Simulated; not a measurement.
# O6Ga2In2, BLYP with spin-orbit coupling: a self-consistent calculation at fixed positions

Program: an electronic-structure code (development build), plane waves with its own PAW datasets. The cell is strained, with displaced atoms. It was generated, and needn't be a real material.

## Input

Lengths are in Å, energies in eV and positions fractional. Keys for the starting density, mixing and convergence are left out.

```yaml
crystal:
  lattice:
    - [1.702927, 2.97334, 0.007787]
    - [-1.662426, 2.949957, 0.018051]
    - [-0.03733, 0.054259, 12.254632]
  atoms:
    - { symbol: O, position: [0.297886, 0.360028, 0.088062] }
    - { symbol: O, position: [0.678493, 0.649554, 0.595077] }
    - { symbol: O, position: [0.309706, 0.343126, 0.416994] }
    - { symbol: O, position: [0.644096, 0.680782, 0.906452] }
    - { symbol: O, position: [0.013258, 4.0e-06, 0.248102] }
    - { symbol: O, position: [0.022854, 0.006354, 0.751165] }
    - { symbol: Ga, position: [0.334552, 0.313993, 0.238785] }
    - { symbol: Ga, position: [0.650582, 0.687352, 0.748593] }
    - { symbol: In, position: [0.999423, 0.983608, 0.002398] }
    - { symbol: In, position: [0.9962, 0.977915, 0.49288] }
kpoints:
  mp_grid: { grid: [6, 6, 2], shift: [0.5, 0.0, 0.0] }
magnetization:
  noncollinear: true
  spin_orbit: true
scf:
  occupations: { method: gaussian, width: 0.0775 }
hamiltonian:
  pseudopotentials: { kind: paw_fr }
  xc: blyp
basis:
  ecutwfc: 420
```

## Result

- Free energy: -22234.7574 eV per cell, -2223.4757 eV per atom (its zero depends on the PAW datasets)
- Energy extrapolated to zero smearing: -22234.7574 eV per cell
- Valence electrons: 88
- k-points at the start of the run: 36
- Spin: spinor wavefunctions, with every site's spin moment under 0.01 μB

Electrons near each atom are the smooth valence density's integral over a sphere (radii in Å: O 0.95, Ga 1.40, In 1.40). The spheres may overlap, only waves up to 11 Å⁻¹ are summed, and the values aren't ionic charges.

| Atom | Electrons |
|---|---|
| O 1 | 5.76 |
| O 2 | 5.69 |
| O 3 | 5.70 |
| O 4 | 5.68 |
| O 5 | 5.73 |
| O 6 | 5.75 |
| Ga 7 | 12.77 |
| Ga 8 | 12.96 |
| In 9 | 11.49 |
| In 10 | 11.53 |

Long-wave Fourier components of the smooth valence density, as the integral over the cell of the density times exp(-iG·r), in electrons:

| h k l | d, Å | Re | Im |
|---|---|---|---|
| 0 0 1 | 12.254 | 0.80 | -0.09 |
| 0 0 2 | 6.127 | -2.65 | -1.43 |
| 0 0 3 | 4.085 | -2.44 | -2.06 |
| 0 0 4 | 3.063 | 30.4 | 4.25 |
| 1 1 0 | 2.961 | 4.56 | -0.16 |
| 1 0 0 | 2.943 | 6.44 | -2.18 |
| 0 1 0 | 2.909 | 6.89 | 2.06 |
| 1 1 1 | 2.884 | 23.3 | 0.48 |
| 1 1 -1 | 2.873 | -23.2 | -0.25 |
| 1 0 -1 | 2.863 | 22.3 | 1.06 |
| 1 0 1 | 2.861 | -23.4 | -3.40 |
| 0 1 1 | 2.836 | -23.4 | -0.37 |
| 0 1 -1 | 2.824 | 23.9 | -0.09 |
| 1 1 2 | 2.676 | 11.7 | 5.10 |

This state isn't known to be the ground state.
